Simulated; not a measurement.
# CsO4H6, a composed functional: a self-consistent calculation at fixed positions

Program: an electronic-structure code (development build), plane waves with its own PAW datasets. The system is an isolated atom, molecule or cluster in a periodic box.

## Input

Lengths are in Å, energies in eV and positions fractional. Keys for the starting density, mixing and convergence are left out.

```yaml
crystal:
  lattice:
    - [14.388586, 0.0, 0.0]
    - [0.0, 13.784791, 0.0]
    - [0.0, 0.0, 14.546734]
  atoms:
    - { symbol: Cs, position: [0.476811834, 0.534950519, 0.495118495] }
    - { symbol: O, position: [0.658027984, 0.623227689, 0.442073792] }
    - { symbol: H, position: [0.712829556, 0.590987919, 0.429310575] }
    - { symbol: H, position: [0.672377313, 0.700251049, 0.448480389] }
    - { symbol: O, position: [0.345470175, 0.58203884, 0.361279429] }
    - { symbol: H, position: [0.34474874, 0.568382367, 0.284048401] }
    - { symbol: H, position: [0.287170444, 0.612047028, 0.372636772] }
    - { symbol: O, position: [0.43393303, 0.596021191, 0.672642122] }
    - { symbol: H, position: [0.465623364, 0.571336037, 0.715951599] }
    - { symbol: O, position: [0.506298899, 0.322469452, 0.490737442] }
    - { symbol: H, position: [0.565223759, 0.299748951, 0.479447463] }
kpoints:
  mp_grid: { grid: [1, 1, 1], shift: [0.0, 0.0, 0.0] }
magnetization:
  spin_polarized: true
scf:
  occupations: { method: gaussian, width: 0.0408 }
hamiltonian:
  pseudopotentials: { kind: paw }
  xc: { exchange: { slater: 0.67, rpw86: 0.33 }, correlation: pbe }
basis:
  ecutwfc: 420
```

## Result

- Free energy: -7846.4535 eV per cell, -713.3140 eV per atom (its zero depends on the PAW datasets)
- Energy extrapolated to zero smearing: -7846.4496 eV per cell
- Valence electrons: 39
- k-points at the start of the run: 1
- Spin: collinear
- Total spin moment of the cell: about -1.0 μB

Electrons near each atom are the smooth valence density's integral over a sphere (radii in Å: Cs 1.40, O 0.95, H 0.66). The spheres may overlap, only waves up to 11 Å⁻¹ are summed, and the values aren't ionic charges. The spin moments are the program's own, from other spheres that don't overlap.

| Atom | Electrons | Spin moment, μB |
|---|---|---|
| Cs 1 | 6.69 | -0.01 |
| O 2 | 5.90 | 0.00 |
| H 3 | 1.16 | 0.00 |
| H 4 | 0.77 | 0.00 |
| O 5 | 5.83 | 0.00 |
| H 6 | 0.69 | 0.00 |
| H 7 | 1.09 | 0.00 |
| O 8 | 5.76 | -0.11 |
| H 9 | 1.42 | 0.00 |
| O 10 | 5.66 | -0.14 |
| H 11 | 1.19 | 0.00 |

Long-wave Fourier components of the smooth valence density, as its integral over the cell times exp(-iG·r), in electrons:

| h k l | d, Å | Re | Im |
|---|---|---|---|
| 0 0 1 | 14.547 | -30.5 | -3.13 |
| 1 0 0 | 14.389 | -30.0 | -3.29 |
| 0 1 0 | 13.785 | -29.0 | 8.65 |
| 1 0 1 | 10.230 | 23.5 | -0.89 |
| 1 0 -1 | 10.230 | 23.9 | 0.20 |
| 0 1 1 | 10.006 | 23.0 | -2.23 |
| 0 1 -1 | 10.006 | 21.0 | -6.70 |
| 1 1 0 | 9.954 | 22.9 | 0.37 |
| 1 -1 0 | 9.954 | 21.2 | 7.90 |
| 1 1 1 | 8.215 | -14.4 | 0.87 |
| 1 1 -1 | 8.215 | -17.7 | -1.40 |
| 1 -1 1 | 8.215 | -18.2 | -1.54 |
| 1 -1 -1 | 8.215 | -17.5 | -1.95 |
| 0 0 2 | 7.273 | 13.5 | 7.85 |

This state isn't known to be the ground state.
